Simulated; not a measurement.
# BPd3LaTm2Se2, PBE: a self-consistent calculation at fixed positions

Program: an electronic-structure code (development build), plane waves with its own PAW datasets. The cell is a stack of two films. It was generated, and needn't be a real material.

## Input

Lengths are in Å, energies in eV and positions fractional. Keys for the starting density, mixing and convergence are left out.

```yaml
crystal:
  lattice:
    - [4.005461, 0.011047, -0.060652]
    - [-0.011047, -4.01913, 0.011944]
    - [-0.154163, -0.030359, 10.398124]
  atoms:
    - { symbol: B, position: [0.629797, 0.388472, 0.098435] }
    - { symbol: Pd, position: [0.137209, 0.36974, 0.106385] }
    - { symbol: Pd, position: [0.62997, 0.377623, 0.314246] }
    - { symbol: Pd, position: [0.630268, 0.888808, 0.108435] }
    - { symbol: La, position: [0.116752, 0.883708, 0.306585] }
    - { symbol: Tm, position: [0.658132, 0.710577, 0.57298] }
    - { symbol: Tm, position: [0.163255, 0.223213, 0.836026] }
    - { symbol: Se, position: [0.165631, 0.220761, 0.571228] }
    - { symbol: Se, position: [0.656525, 0.724867, 0.836957] }
kpoints:
  mp_grid: { grid: [5, 5, 2], shift: [0.5, 0.5, 0.5] }
magnetization:
  spin_polarized: false
scf:
  occupations: { method: fermi_dirac }
  lower_state_search: "off"
hamiltonian:
  pseudopotentials: { kind: paw }
  xc: pbe
basis:
  ecutwfc: 420
```

## Result

- Free energy: -64092.9597 eV per cell, -7121.4400 eV per atom (its zero depends on the PAW datasets)
- Energy extrapolated to zero smearing: -64092.5805 eV per cell
- Valence electrons: 146
- k-points at the start of the run: 25
- Spin: not polarised

Electrons near each atom are the smooth valence density's integral over a sphere (radii in Å: B 1.15, Pd 1.40, La 1.40, Tm 1.40, Se 1.40). The spheres may overlap, only waves up to 11 Å⁻¹ are summed, and the values aren't ionic charges.

| Atom | Electrons |
|---|---|
| B 1 | 3.39 |
| Pd 2 | 17.79 |
| Pd 3 | 17.56 |
| Pd 4 | 17.74 |
| La 5 | 8.51 |
| Tm 6 | 20.97 |
| Tm 7 | 20.91 |
| Se 8 | 15.20 |
| Se 9 | 15.18 |

Long-wave Fourier components of the smooth valence density, as its integral over the cell times exp(-iG·r), in electrons:

| h k l | d, Å | Re | Im |
|---|---|---|---|
| 0 0 1 | 10.395 | 4.72 | 0.03 |
| 0 0 2 | 5.197 | -3.92 | -12.9 |
| 0 1 0 | 4.019 | -6.97 | -8.40 |
| 1 0 0 | 4.004 | -8.00 | 6.49 |
| 1 0 -1 | 3.775 | -3.26 | -14.1 |
| 0 1 1 | 3.756 | 0.13 | -1.53 |
| 0 1 -1 | 3.741 | 8.71 | -11.4 |
| 1 0 1 | 3.700 | 13.5 | -1.90 |
| 0 0 3 | 3.465 | -30.1 | 12.2 |
| 1 0 -2 | 3.219 | -3.21 | -1.41 |
| 0 1 2 | 3.188 | 11.9 | 6.03 |
| 0 1 -2 | 3.171 | -8.90 | 9.66 |
| 1 0 2 | 3.127 | 3.48 | 2.45 |
| 1 -1 0 | 2.844 | 49.2 | 24.7 |

This state isn't known to be the ground state.
